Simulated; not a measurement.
# Pt2Sn2Ba3, PBEsol: a self-consistent calculation at fixed positions

Program: an electronic-structure code (development build), plane waves with its own PAW datasets. The cell is a known structure type with other elements put in, then strained and with its atoms displaced. It was generated, and needn't be a real material.

## Input

Lengths are in Å, energies in eV and positions fractional. Keys for the starting density, mixing and convergence are left out.

```yaml
crystal:
  lattice:
    - [-0.088278, -0.121212, 5.144846]
    - [4.489035, -0.000739, -0.077543]
    - [2.286996, 10.174737, -2.850304]
  atoms:
    - { symbol: Pt, position: [0.427332, 0.074927, 0.87451] }
    - { symbol: Pt, position: [0.559928, 0.926336, 0.129446] }
    - { symbol: Sn, position: [0.365796, 0.637594, 0.723601] }
    - { symbol: Sn, position: [0.636969, 0.370983, 0.276002] }
    - { symbol: Ba, position: [0.998818, 0.492702, 0.001706] }
    - { symbol: Ba, position: [0.183902, 0.829351, 0.368159] }
    - { symbol: Ba, position: [0.806393, 0.180051, 0.630616] }
kpoints:
  mp_grid: { grid: [4, 4, 2], shift: [0.0, 0.5, 0.0] }
magnetization:
  spin_polarized: false
scf:
  occupations: { method: fermi_dirac }
  lower_state_search: "off"
hamiltonian:
  pseudopotentials: { kind: paw }
  xc: pbesol
basis:
  ecutwfc: 420
```

## Result

- Free energy: -54259.4482 eV per cell, -7751.3497 eV per atom (its zero depends on the PAW datasets)
- Energy extrapolated to zero smearing: -54259.3228 eV per cell
- Valence electrons: 94
- k-points at the start of the run: 16
- Spin: not polarised

Electrons near each atom are the smooth valence density's integral over a sphere (radii in Å: Pt 1.40, Sn 1.40, Ba 1.40). The spheres may overlap, only waves up to 11 Å⁻¹ are summed, and the values aren't ionic charges.

| Atom | Electrons |
|---|---|
| Pt 1 | 16.93 |
| Pt 2 | 16.95 |
| Sn 3 | 12.33 |
| Sn 4 | 12.35 |
| Ba 5 | 7.32 |
| Ba 6 | 7.38 |
| Ba 7 | 7.38 |

Long-wave Fourier components of the smooth valence density, as its integral over the cell times exp(-iG·r), in electrons:

| h k l | d, Å | Re | Im |
|---|---|---|---|
| 0 0 1 | 10.106 | 16.4 | -0.44 |
| 0 0 2 | 5.053 | -17.0 | -0.17 |
| 1 0 -1 | 5.037 | -30.2 | -1.05 |
| 1 0 0 | 4.925 | -30.8 | -0.77 |
| 0 1 0 | 4.382 | 10.4 | -0.13 |
| 0 1 1 | 4.379 | 11.7 | -0.40 |
| 1 0 -2 | 4.182 | 2.64 | -0.96 |
| 1 0 1 | 3.996 | 3.28 | -0.74 |
| 0 1 -1 | 3.737 | 10.0 | -0.36 |
| 0 1 2 | 3.732 | 14.2 | -0.65 |
| 1 -1 -1 | 3.439 | -1.80 | -0.48 |
| 0 0 3 | 3.369 | 1.66 | 0.64 |
| 1 1 0 | 3.324 | -1.93 | -1.70 |
| 1 -1 -2 | 3.286 | -30.9 | -1.50 |

This state isn't known to be the ground state.
